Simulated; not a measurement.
# Ga2Dy, r2SCAN: a self-consistent calculation at fixed positions

Program: an electronic-structure code (development build), plane waves with its own PAW datasets. The cell matches entry 1524506 of the Crystallography Open Database, at 1.027 times its volume per atom.

## Input

Lengths are in Å, energies in eV and positions fractional. Keys for the starting density, mixing and convergence are left out.

```yaml
crystal:
  lattice:
    - [4.2361231, 0.0, 0.0]
    - [-2.11806155, 3.66858954, 0.0]
    - [0.0, 0.0, 4.10194725]
  atoms:
    - { symbol: Ga, position: [0.3333, 0.6667, 0.5] }
    - { symbol: Ga, position: [0.6666, 0.3333, 0.5] }
    - { symbol: Dy, position: [0.0, 0.0, 0.0] }
kpoints:
  mp_grid: { grid: [5, 5, 5], shift: [0.0, 0.0, 0.0] }
magnetization:
  spin_polarized: false
scf:
  occupations: { method: fermi_dirac }
  lower_state_search: standard
hamiltonian:
  pseudopotentials: { kind: paw }
  xc: r2scan
basis:
  ecutwfc: 500
```

## Result

- Free energy: -18196.0803 eV per cell, -6065.3601 eV per atom (its zero depends on the PAW datasets)
- Energy extrapolated to zero smearing: -18195.9143 eV per cell
- Valence electrons: 46
- k-points at the start of the run: 63 (the crystal's symmetry wasn't imposed)
- Spin: not polarised

Electrons near each atom are the smooth valence density's integral over a sphere (radii in Å: Ga 1.40, Dy 1.40). The spheres may overlap, only waves up to 11 Å⁻¹ are summed, and the values aren't ionic charges.

| Atom | Electrons |
|---|---|
| Ga 1 | 12.34 |
| Ga 2 | 12.34 |
| Dy 3 | 17.81 |

Long-wave Fourier components of the smooth valence density, as its integral over the cell times exp(-iG·r), in electrons:

| h k l | d, Å | Re | Im |
|---|---|---|---|
| 0 0 1 | 4.102 | -5.89 | 0.00 |
| 1 0 0 | 3.669 | 4.16 | 0.00 |
| 1 -1 0 | 3.669 | 4.16 | 0.00 |
| 0 1 0 | 3.669 | 4.16 | 0.00 |
| 1 0 1 | 2.735 | 20.4 | 0.00 |
| 1 0 -1 | 2.735 | 20.4 | 0.00 |
| 1 -1 1 | 2.735 | 20.4 | 0.00 |
| 1 -1 -1 | 2.735 | 20.4 | 0.00 |
| 0 1 1 | 2.735 | 20.4 | 0.00 |
| 0 1 -1 | 2.735 | 20.4 | 0.00 |
| 2 -1 0 | 2.118 | 23.6 | 0.01 |
| 1 1 0 | 2.118 | 23.6 | 0.00 |
| 1 -2 0 | 2.118 | 23.6 | 0.00 |
| 0 0 2 | 2.051 | 23.0 | 0.00 |

This state isn't known to be the ground state.
